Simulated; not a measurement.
# N4Be4Ca2, HSE06: a self-consistent calculation at fixed positions

Program: an electronic-structure code (development build), plane waves with its own PAW datasets. The cell is strained, with displaced atoms. It was generated, and needn't be a real material.

## Input

Lengths are in Å, energies in eV and positions fractional. Keys for the starting density, mixing and convergence are left out.

```yaml
crystal:
  lattice:
    - [-2.714121, 2.755079, 3.419809]
    - [2.71909, -2.745971, 3.416464]
    - [2.801902, 2.833752, -3.412447]
  atoms:
    - { symbol: "N", position: [0.33152, 0.845879, 0.166909] }
    - { symbol: "N", position: [0.836606, 0.667206, 0.488163] }
    - { symbol: "N", position: [0.664369, 0.169876, 0.835951] }
    - { symbol: "N", position: [0.164985, 0.314892, 0.498102] }
    - { symbol: Be, position: [0.883779, 0.377399, 0.239752] }
    - { symbol: Be, position: [0.373954, 0.114997, 0.497084] }
    - { symbol: Be, position: [0.114192, 0.616708, 0.731072] }
    - { symbol: Be, position: [0.628105, 0.885347, 0.501886] }
    - { symbol: Ca, position: [0.250666, 0.262592, 0.99916] }
    - { symbol: Ca, position: [0.757236, 0.747325, 0.998607] }
kpoints:
  mp_grid: { grid: [3, 3, 3], shift: [0, 0, 0] }
magnetization:
  spin_polarized: false
scf:
  occupations: { method: fermi_dirac }
hamiltonian:
  pseudopotentials: { kind: paw }
  xc: hse06
basis:
  ecutwfc: 420
```

## Result

The hybrid ran on the mesh above. Its free energy and density were then corrected to a 4×4×5 mesh, by adding the change that a PBE run showed between the two meshes.

- Free energy: -5553.2243 eV per cell, -555.3224 eV per atom (its zero depends on the PAW datasets)
- Valence electrons: 48
- k-points at the start of the run: 14
- Spin: not polarised

Electrons near each atom are the smooth valence density's integral over a sphere (radii in Å: N 1.02, Be 1.31, Ca 1.40). The spheres may overlap, only waves up to 11 Å⁻¹ are summed, and the values aren't ionic charges.

| Atom | Electrons |
|---|---|
| N 1 | 5.08 |
| N 2 | 5.12 |
| N 3 | 5.13 |
| N 4 | 5.11 |
| Be 5 | 3.90 |
| Be 6 | 4.33 |
| Be 7 | 3.77 |
| Be 8 | 3.85 |
| Ca 9 | 8.51 |
| Ca 10 | 8.51 |

Long-wave Fourier components of the smooth valence density, as the integral over the cell of the density times exp(-iG·r), in electrons:

| h k l | d, Å | Re | Im |
|---|---|---|---|
| 1 0 0 | 4.332 | 0.51 | -0.07 |
| 0 1 -1 | 4.320 | -1.18 | 0.16 |
| 0 1 0 | 4.297 | 0.06 | -0.48 |
| 1 0 -1 | 4.291 | -0.05 | 0.42 |
| 0 0 1 | 3.990 | 7.62 | -0.34 |
| 1 -1 0 | 3.866 | 7.76 | -0.71 |
| 1 1 -1 | 3.418 | 6.38 | 0.52 |
| 1 -1 1 | 2.793 | 3.27 | 0.05 |
| 1 -1 -1 | 2.760 | 3.95 | 0.13 |
| 1 1 0 | 2.599 | -14.0 | 0.14 |
| 1 1 -2 | 2.592 | -13.4 | 0.85 |
| 2 0 -1 | 2.562 | -13.8 | 0.23 |
| 0 2 -1 | 2.560 | -12.7 | 1.52 |
| 1 0 1 | 2.371 | -7.44 | -0.06 |

This state isn't known to be the ground state.
